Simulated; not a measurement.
# WAl3Mg, PBE: a self-consistent calculation at fixed positions

Program: an electronic-structure code (development build), plane waves with its own PAW datasets. The cell is a known structure type with other elements put in, at an estimated volume. It was generated, and needn't be a real material.

## Input

Lengths are in Å, energies in eV and positions fractional. Keys for the starting density, mixing and convergence are left out.

```yaml
crystal:
  lattice:
    - [0.0, 4.00195, 0.0]
    - [4.00195, 0.0, 0.0]
    - [2.000975, 2.000975, -5.388702]
  atoms:
    - { symbol: W, position: [0.0, 0.0, 0.0] }
    - { symbol: Al, position: [0.6108, 0.6108, 0.7784] }
    - { symbol: Al, position: [0.3892, 0.3892, 0.2216] }
    - { symbol: Al, position: [0.75, 0.25, 0.5] }
    - { symbol: Mg, position: [0.25, 0.75, 0.5] }
kpoints:
  mp_grid: { grid: [5, 5, 4], shift: [0.0, 0.0, 0.5] }
magnetization:
  spin_polarized: false
scf:
  occupations: { method: fermi_dirac }
  lower_state_search: "off"
hamiltonian:
  pseudopotentials: { kind: paw }
  xc: pbe
basis:
  ecutwfc: 420
```

## Result

- Free energy: -13916.9289 eV per cell, -2783.3858 eV per atom (its zero depends on the PAW datasets)
- Energy extrapolated to zero smearing: -13916.8693 eV per cell
- Valence electrons: 33
- k-points at the start of the run: 30
- Spin: not polarised

Electrons near each atom are the smooth valence density's integral over a sphere (radii in Å: W 1.40, Al 1.40, Mg 1.40). The spheres may overlap, only waves up to 11 Å⁻¹ are summed, and the values aren't ionic charges.

| Atom | Electrons |
|---|---|
| W 1 | 11.95 |
| Al 2 | 2.43 |
| Al 3 | 2.43 |
| Al 4 | 2.34 |
| Mg 5 | 9.38 |

Long-wave Fourier components of the smooth valence density, as its integral over the cell times exp(-iG·r), in electrons:

| h k l | d, Å | Re | Im |
|---|---|---|---|
| 0 0 1 | 5.389 | 1.30 | 0.00 |
| 0 1 0 | 3.752 | 7.41 | 6.75 |
| 0 1 1 | 3.752 | 7.41 | -6.74 |
| 1 0 0 | 3.752 | 7.41 | -6.75 |
| 1 0 1 | 3.752 | 7.41 | 6.74 |
| 1 1 1 | 2.830 | 0.29 | 0.00 |
| 1 -1 0 | 2.830 | 0.30 | 0.00 |
| 0 0 2 | 2.694 | 12.8 | 0.00 |
| 0 1 2 | 2.673 | 6.52 | 6.44 |
| 0 1 -1 | 2.673 | 6.52 | -6.44 |
| 1 0 2 | 2.673 | 6.52 | -6.44 |
| 1 0 -1 | 2.673 | 6.52 | 6.44 |
| 1 1 0 | 2.505 | 12.3 | 0.00 |
| 1 1 2 | 2.505 | 12.3 | 0.00 |

This state isn't known to be the ground state.
